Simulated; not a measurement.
# NaCrS2, a composed functional: a self-consistent calculation at fixed positions

Program: an electronic-structure code (development build), plane waves with its own PAW datasets. The cell is strained, with displaced atoms. It was generated, and needn't be a real material.

## Input

Lengths are in Å, energies in eV and positions fractional. Keys for the starting density, mixing and convergence are left out.

```yaml
crystal:
  lattice:
    - [1.888412, 2.968647, -0.057692]
    - [-1.635903, 2.82286, 0.042929]
    - [-0.268102, -1.94608, 6.476031]
  atoms:
    - { symbol: Na, position: [0.564384, 0.488492, 0.528343], spin: 0.0 }
    - { symbol: Cr, position: [0.99048, 0.958485, 0.974454], spin: 3.0 }
    - { symbol: S, position: [0.271209, 0.343881, 0.785695], spin: 0.0 }
    - { symbol: S, position: [0.733435, 0.850328, 0.232496], spin: 0.0 }
kpoints:
  mp_grid: { grid: [4, 4, 2], shift: [0, 0, 0] }
magnetization:
  spin_polarized: true
scf:
  occupations: { method: fermi_dirac }
hamiltonian:
  pseudopotentials: { kind: paw }
  xc:
    exchange: hjs_pbesol
    correlation: pbesol
    exx: { coeff: 0.211, omega: 0.224 }
basis:
  ecutwfc: 420
```

## Result

The hybrid ran on the mesh above. Its free energy and density were then corrected to a 6×6×3 mesh, by adding the change that a PBEsol run showed between the two meshes.

- Free energy: -6616.0765 eV per cell, -1654.0191 eV per atom (its zero depends on the PAW datasets)
- Valence electrons: 35
- k-points at the start of the run: 20
- Spin: collinear
- Total spin moment of the cell: about 3.0 μB

Electrons near each atom are the smooth valence density's integral over a sphere (radii in Å: Na 1.40, Cr 1.40, S 1.32). The spheres may overlap, only waves up to 11 Å⁻¹ are summed, and the values aren't ionic charges. The spin moments are the program's own, from other spheres that don't overlap.

| Atom | Electrons | Spin moment, μB |
|---|---|---|
| Na 1 | 8.55 | 0.00 |
| Cr 2 | 13.49 | 2.57 |
| S 3 | 5.67 | -0.04 |
| S 4 | 5.36 | -0.07 |

Long-wave Fourier components of the smooth valence density, as the integral over the cell of the density times exp(-iG·r), in electrons:

| h k l | d, Å | Re | Im |
|---|---|---|---|
| 0 0 1 | 6.463 | 6.02 | 3.29 |
| 0 0 2 | 3.232 | 9.99 | 1.35 |
| 1 0 0 | 3.055 | 2.63 | 3.18 |
| 1 0 -1 | 3.015 | 10.4 | -2.69 |
| 0 1 0 | 2.881 | 2.23 | 1.77 |
| 1 1 -1 | 2.857 | 2.16 | 2.65 |
| 1 1 0 | 2.767 | 10.8 | 3.42 |
| 0 1 -1 | 2.738 | 11.2 | 4.84 |
| 1 0 1 | 2.564 | 17.0 | -1.83 |
| 0 1 1 | 2.536 | 16.6 | 0.50 |
| 1 0 -2 | 2.494 | 0.99 | -1.88 |
| 1 1 -2 | 2.483 | 17.2 | -1.52 |
| 1 1 1 | 2.315 | 1.03 | 6.95 |
| 0 1 -2 | 2.269 | 1.44 | -2.33 |

This state isn't known to be the ground state. The atoms' spin moments are those before the correction to the finer mesh. A hybrid can settle in a wrong state on a partly filled d or f shell, so these values are doubtful.
